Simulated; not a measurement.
# Sb5Lu, r2SCAN: a self-consistent calculation at fixed positions

Program: an electronic-structure code (development build), plane waves with its own PAW datasets. The cell is a known structure type with other elements put in, at an estimated volume. It was generated, and needn't be a real material.

## Input

Lengths are in Å, energies in eV and positions fractional. Keys for the starting density, mixing and convergence are left out.

```yaml
crystal:
  lattice:
    - [3.061754, 5.303109, 0.0]
    - [-3.061754, 5.303109, 0.0]
    - [0.0, 0.0, 5.123752]
  atoms:
    - { symbol: Sb, position: [0.3333, 0.3334, 0.0] }
    - { symbol: Sb, position: [0.6666, 0.6667, 0.0] }
    - { symbol: Sb, position: [0.5, 0.5, 0.5] }
    - { symbol: Sb, position: [0.5, 0.0, 0.5] }
    - { symbol: Sb, position: [0.0, 0.5, 0.5] }
    - { symbol: Lu, position: [0.0, 0.0, 0.0] }
kpoints:
  mp_grid: { grid: [4, 4, 4], shift: [0.0, 0.0, 0.5] }
magnetization:
  spin_polarized: false
scf:
  occupations: { method: fermi_dirac, width: 0.0175 }
  lower_state_search: "off"
hamiltonian:
  pseudopotentials: { kind: paw }
  xc: r2scan
basis:
  ecutwfc: 500
```

## Result

- Free energy: -47237.1143 eV per cell, -7872.8524 eV per atom (its zero depends on the PAW datasets)
- Energy extrapolated to zero smearing: -47237.1110 eV per cell
- Valence electrons: 100
- k-points at the start of the run: 14
- Spin: not polarised

Electrons near each atom are the smooth valence density's integral over a sphere (radii in Å: Sb 1.40, Lu 1.40). The spheres may overlap, only waves up to 11 Å⁻¹ are summed, and the values aren't ionic charges.

| Atom | Electrons |
|---|---|
| Sb 1 | 13.08 |
| Sb 2 | 13.08 |
| Sb 3 | 13.09 |
| Sb 4 | 13.09 |
| Sb 5 | 13.09 |
| Lu 6 | 22.55 |

Long-wave Fourier components of the smooth valence density, as its integral over the cell times exp(-iG·r), in electrons:

| h k l | d, Å | Re | Im |
|---|---|---|---|
| 0 1 0 | 5.303 | -3.22 | 0.00 |
| 1 0 0 | 5.303 | -3.22 | 0.00 |
| 1 1 0 | 5.303 | -3.21 | 0.00 |
| 0 0 1 | 5.124 | 9.21 | 0.00 |
| 0 1 1 | 3.685 | 18.9 | 0.00 |
| 0 1 -1 | 3.685 | 18.9 | 0.00 |
| 1 0 1 | 3.685 | 18.9 | 0.00 |
| 1 0 -1 | 3.685 | 18.9 | 0.00 |
| 1 1 1 | 3.685 | 18.9 | 0.00 |
| 1 1 -1 | 3.685 | 18.9 | 0.00 |
| 1 -1 0 | 3.062 | 26.1 | 0.01 |
| 1 2 0 | 3.062 | 26.1 | -0.01 |
| 2 1 0 | 3.062 | 26.1 | 0.01 |
| 0 2 0 | 2.652 | 31.6 | 0.00 |

This state isn't known to be the ground state.
